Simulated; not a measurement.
# NiMn3N, r2SCAN: a self-consistent calculation at fixed positions

Program: an electronic-structure code (development build), plane waves with its own PAW datasets. The cell matches entry 1009044 of the Crystallography Open Database, at 0.996 times its volume per atom.

## Input

Lengths are in Å, energies in eV and positions fractional. Keys for the starting density, mixing and convergence are left out.

```yaml
crystal:
  lattice:
    - [3.88057169, 0.0, 0.0]
    - [0.0, 3.88057169, 0.0]
    - [0.0, 0.0, 3.88057169]
  atoms:
    - { symbol: Ni, position: [0.0, 0.0, 0.0] }
    - { symbol: Mn, position: [0.0, 0.5, 0.5] }
    - { symbol: Mn, position: [0.5, 0.0, 0.5] }
    - { symbol: Mn, position: [0.5, 0.5, 0.0] }
    - { symbol: "N", position: [0.5, 0.5, 0.5] }
kpoints:
  mp_grid: { grid: [5, 5, 5], shift: [0.5, 0.5, 0.5] }
magnetization:
  spin_polarized: true
scf:
  occupations: { method: fermi_dirac }
hamiltonian:
  pseudopotentials: { kind: paw }
  xc: r2scan
basis:
  ecutwfc: 500
```

## Result

- Free energy: -17943.8304 eV per cell, -3588.7661 eV per atom (its zero depends on the PAW datasets)
- Energy extrapolated to zero smearing: -17943.7883 eV per cell
- Valence electrons: 68
- k-points at the start of the run: 63 (the crystal's symmetry wasn't imposed)
- Spin: collinear
- Total spin moment of the cell: about -3.7 μB

Electrons near each atom are the smooth valence density's integral over a sphere (radii in Å: Ni 1.38, Mn 1.40, N 1.02). The spheres may overlap, only waves up to 11 Å⁻¹ are summed, and the values aren't ionic charges. The spin moments are the program's own, from other spheres that don't overlap.

| Atom | Electrons | Spin moment, μB |
|---|---|---|
| Ni 1 | 17.65 | -0.30 |
| Mn 2 | 14.87 | -3.06 |
| Mn 3 | 14.87 | -3.06 |
| Mn 4 | 14.85 | 3.05 |
| N 5 | 5.30 | 0.01 |

Long-wave Fourier components of the smooth valence density, as its integral over the cell times exp(-iG·r), in electrons:

| h k l | d, Å | Re | Im |
|---|---|---|---|
| 0 0 1 | 3.881 | -0.63 | 0.00 |
| 0 1 0 | 3.881 | -0.58 | 0.00 |
| 1 0 0 | 3.881 | -0.58 | 0.00 |
| 0 1 1 | 2.744 | 6.38 | 0.00 |
| 0 1 -1 | 2.744 | 6.38 | 0.00 |
| 1 0 1 | 2.744 | 6.38 | 0.00 |
| 1 0 -1 | 2.744 | 6.38 | 0.00 |
| 1 1 0 | 2.744 | 6.37 | 0.00 |
| 1 -1 0 | 2.744 | 6.37 | 0.00 |
| 1 1 1 | 2.240 | 33.9 | 0.00 |
| 1 1 -1 | 2.240 | 33.9 | 0.00 |
| 1 -1 1 | 2.240 | 33.9 | 0.00 |
| 1 -1 -1 | 2.240 | 33.9 | 0.00 |
| 0 0 2 | 1.940 | 34.0 | 0.00 |

This state isn't known to be the ground state.
